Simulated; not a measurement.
# NdTiO3, PBE +U with spin-orbit coupling: a self-consistent calculation at fixed positions

Program: an electronic-structure code (development build), plane waves with its own PAW datasets. The cell is a known structure type with other elements put in, then strained and with its atoms displaced. It was generated, and needn't be a real material.

## Input

Lengths are in Å, energies in eV and positions fractional. Keys for the starting density, mixing and convergence are left out.

```yaml
crystal:
  lattice:
    - [-3.820064, -0.016405, 0.001591]
    - [-0.012818, -2.719513, 2.755891]
    - [0.010545, 2.675408, 2.711922]
  atoms:
    - { symbol: Nd, position: [0.028679, 0.009344, 0.00733], spin: 3, spin_axis: [-0.99999, -0.00429, 0.00042] }
    - { symbol: Ti, position: [0.491073, 0.504062, 0.498511], spin: 1, spin_axis: [-0.99999, -0.00429, 0.00042] }
    - { symbol: O, position: [0.99635, 0.492581, 0.496837] }
    - { symbol: O, position: [0.481206, 0.000138, 0.482079] }
    - { symbol: O, position: [0.482939, 0.509074, 0.01109] }
kpoints:
  mp_grid: { grid: [5, 5, 5], shift: [0.0, 0.5, 0.5] }
magnetization:
  noncollinear: true
  spin_orbit: true
scf:
  occupations: { method: fermi_dirac }
hamiltonian:
  pseudopotentials: { kind: paw_fr }
  xc: pbe
  hubbard:
    projectors: all-electron-ortho-atomic
    sites:
      - { species: Nd, l: f, u_eff: 7.45 }
      - { species: Ti, l: d, u_eff: 2.97 }
basis:
  ecutwfc: 420
```

## Result

- Free energy: -11544.3440 eV per cell, -2308.8688 eV per atom (its zero depends on the PAW datasets)
- Energy extrapolated to zero smearing: -11544.3208 eV per cell
- Valence electrons: 44
- k-points at the start of the run: 125
- Spin: spinor wavefunctions
- Total spin moment of the cell: about (-3.9, 0.2, 0.3) μB

Electrons near each atom are the smooth valence density's integral over a sphere (radii in Å: Nd 1.40, Ti 1.40, O 0.95). The spheres may overlap, only waves up to 11 Å⁻¹ are summed, and the values aren't ionic charges. The spin moments are the program's own, under a smooth weight round each atom that overlaps its neighbours', so an atom can show some of a neighbour's spin and they needn't add up to the total.

| Atom | Electrons | Spin moment (x, y, z), μB |
|---|---|---|
| Nd 1 | 11.67 | -3.29, 0.19, 0.28 |
| Ti 2 | 12.49 | -0.23, 0.01, 0.02 |
| O 3 | 5.81 | -0.04, 0.00, 0.00 |
| O 4 | 5.80 | -0.05, 0.00, 0.00 |
| O 5 | 5.82 | -0.05, 0.00, 0.00 |

Eigenvalues of the Hubbard occupation matrices (spin and orbital together):

- Nd 1 4f: 0.00 0.00 0.00 0.00 0.01 0.01 0.01 0.01 0.01 0.01 0.69 0.99 0.99 0.99
- Ti 2 3d: 0.15 0.15 0.15 0.24 0.25 0.27 0.28 0.28 0.28 0.29

Long-wave Fourier components of the smooth valence density, as the integral over the cell of the density times exp(-iG·r), in electrons:

| h k l | d, Å | Re | Im |
|---|---|---|---|
| 0 1 0 | 3.871 | -4.95 | -0.25 |
| 1 0 0 | 3.820 | -5.02 | -3.07 |
| 0 0 1 | 3.809 | -4.95 | -1.51 |
| 0 1 1 | 2.734 | 8.39 | -0.38 |
| 1 1 0 | 2.728 | 8.22 | -1.79 |
| 1 -1 0 | 2.710 | 8.20 | 0.12 |
| 1 0 -1 | 2.705 | 8.27 | -1.22 |
| 0 1 -1 | 2.697 | 8.25 | 0.23 |
| 1 0 1 | 2.690 | 7.94 | -0.25 |
| 1 1 1 | 2.224 | 9.06 | -0.36 |
| 1 -1 -1 | 2.222 | 9.23 | -0.03 |
| 1 1 -1 | 2.212 | 9.15 | -0.30 |
| 1 -1 1 | 2.194 | 8.98 | -0.07 |
| 0 2 0 | 1.936 | 16.3 | -0.65 |

This state isn't known to be the ground state. An open f shell has many self-consistent states, and a run often ends in a higher one.
